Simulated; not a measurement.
# MnF3K, PBE: a self-consistent calculation at fixed positions

Program: an electronic-structure code (development build), plane waves with its own PAW datasets. The cell is strained, with displaced atoms. It was generated, and needn't be a real material.

## Input

Lengths are in Å, energies in eV and positions fractional. Keys for the starting density, mixing and convergence are left out.

```yaml
crystal:
  lattice:
    - [4.093813, 0.069578, -0.013066]
    - [0.069578, 4.254647, -0.063068]
    - [-0.013066, -0.063068, 4.197737]
  atoms:
    - { symbol: Mn, position: [0.520545, 0.518089, 0.494516] }
    - { symbol: F, position: [0.969819, 0.475335, 0.472599] }
    - { symbol: F, position: [0.525394, 0.996751, 0.534489] }
    - { symbol: F, position: [0.529879, 0.484827, 0.001308] }
    - { symbol: K, position: [0.034324, 0.999254, 0.034486] }
kpoints:
  mp_grid: { grid: [5, 4, 4], shift: [0.5, 0.0, 0.5] }
magnetization:
  spin_polarized: false
scf:
  occupations: { method: fermi_dirac }
  lower_state_search: "off"
hamiltonian:
  pseudopotentials: { kind: paw }
  xc: pbe
basis:
  ecutwfc: 420
```

## Result

- Free energy: -7863.1411 eV per cell, -1572.6282 eV per atom (its zero depends on the PAW datasets)
- Energy extrapolated to zero smearing: -7863.0274 eV per cell
- Valence electrons: 45
- k-points at the start of the run: 40
- Spin: not polarised

Electrons near each atom are the smooth valence density's integral over a sphere (radii in Å: Mn 1.40, F 0.96, K 1.40). The spheres may overlap, only waves up to 11 Å⁻¹ are summed, and the values aren't ionic charges.

| Atom | Electrons |
|---|---|
| Mn 1 | 14.58 |
| F 2 | 6.73 |
| F 3 | 6.69 |
| F 4 | 6.69 |
| K 5 | 7.82 |

Long-wave Fourier components of the smooth valence density, as its integral over the cell times exp(-iG·r), in electrons:

| h k l | d, Å | Re | Im |
|---|---|---|---|
| 0 1 0 | 4.251 | -11.7 | -0.03 |
| 0 0 1 | 4.196 | -11.8 | -1.58 |
| 1 0 0 | 4.092 | -11.8 | 3.51 |
| 0 1 -1 | 3.032 | 9.90 | -2.41 |
| 1 1 0 | 2.998 | 9.83 | -5.18 |
| 0 1 1 | 2.943 | 9.43 | 0.48 |
| 1 0 -1 | 2.938 | 9.69 | -0.49 |
| 1 0 1 | 2.922 | 9.27 | -5.90 |
| 1 -1 0 | 2.901 | 9.40 | -1.95 |
| 1 1 -1 | 2.469 | 9.75 | 3.37 |
| 1 1 1 | 2.411 | 8.16 | 0.46 |
| 1 -1 1 | 2.404 | 8.19 | -4.08 |
| 1 -1 -1 | 2.368 | 8.85 | -1.31 |
| 0 2 0 | 2.126 | 23.5 | 0.49 |

This state isn't known to be the ground state.
